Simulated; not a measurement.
# Fe4Sb4S4Se, r2SCAN: a self-consistent calculation at fixed positions

Program: an electronic-structure code (development build), plane waves with its own PAW datasets. The cell is a crystal's, with a point defect. It was generated, and needn't be a real material.

## Input

Lengths are in Å, energies in eV and positions fractional. Keys for the starting density, mixing and convergence are left out.

```yaml
crystal:
  lattice:
    - [6.150368, -0.003027, -0.001975]
    - [-0.002982, 6.040691, -0.004456]
    - [2.315071, -0.00533, 5.696603]
  atoms:
    - { symbol: Fe, position: [0.725829, 0.003349, 0.273671] }
    - { symbol: Fe, position: [0.279227, 0.501842, 0.223764] }
    - { symbol: Fe, position: [0.299947, 0.961508, 0.713275] }
    - { symbol: Fe, position: [0.706041, 0.486919, 0.80543] }
    - { symbol: Sb, position: [0.153064, 0.130447, 0.13722] }
    - { symbol: Sb, position: [0.84973, 0.650587, 0.351031] }
    - { symbol: Sb, position: [0.841425, 0.858646, 0.868403] }
    - { symbol: Sb, position: [0.151755, 0.364615, 0.631586] }
    - { symbol: S, position: [0.654144, 0.147542, 0.654364] }
    - { symbol: S, position: [0.346701, 0.649657, 0.832311] }
    - { symbol: S, position: [0.376454, 0.867094, 0.317702] }
    - { symbol: S, position: [0.671317, 0.364695, 0.162941] }
    - { symbol: Se, position: [0.034522, 0.536205, 0.968405] }
kpoints:
  mp_grid: { grid: [3, 3, 3], shift: [0.0, 0.5, 0.0] }
magnetization:
  spin_polarized: false
scf:
  occupations: { method: fermi_dirac }
  lower_state_search: "off"
hamiltonian:
  pseudopotentials: { kind: paw }
  xc: r2scan
basis:
  ecutwfc: 500
```

## Result

- Free energy: -53033.0483 eV per cell, -4079.4653 eV per atom (its zero depends on the PAW datasets)
- Energy extrapolated to zero smearing: -53032.9377 eV per cell
- Valence electrons: 164
- k-points at the start of the run: 14
- Spin: not polarised

Electrons near each atom are the smooth valence density's integral over a sphere (radii in Å: Fe 1.40, Sb 1.40, S 1.32, Se 1.40). The spheres may overlap, only waves up to 11 Å⁻¹ are summed, and the values aren't ionic charges.

| Atom | Electrons |
|---|---|
| Fe 1 | 16.32 |
| Fe 2 | 16.07 |
| Fe 3 | 16.17 |
| Fe 4 | 16.15 |
| Sb 5 | 13.23 |
| Sb 6 | 13.47 |
| Sb 7 | 13.36 |
| Sb 8 | 13.53 |
| S 9 | 5.40 |
| S 10 | 6.17 |
| S 11 | 5.47 |
| S 12 | 5.62 |
| Se 13 | 16.67 |

Long-wave Fourier components of the smooth valence density, as its integral over the cell times exp(-iG·r), in electrons:

| h k l | d, Å | Re | Im |
|---|---|---|---|
| 0 1 0 | 6.041 | -13.2 | 6.68 |
| 1 0 0 | 5.699 | 18.3 | -1.73 |
| 0 0 1 | 5.697 | 16.5 | 0.36 |
| 1 0 1 | 5.101 | 14.8 | 0.11 |
| 0 1 -1 | 4.148 | -8.26 | 6.57 |
| 1 -1 0 | 4.146 | 0.42 | 2.01 |
| 1 1 0 | 4.144 | -25.7 | 5.91 |
| 0 1 1 | 4.142 | -12.1 | -0.11 |
| 1 -1 1 | 3.901 | 28.3 | -10.8 |
| 1 1 1 | 3.894 | 29.5 | 4.09 |
| 1 0 -1 | 3.434 | 9.68 | 2.22 |
| 2 0 1 | 3.048 | 8.66 | -1.32 |
| 1 0 2 | 3.047 | -20.6 | 1.72 |
| 0 2 0 | 3.020 | 45.9 | 2.24 |

This state isn't known to be the ground state.
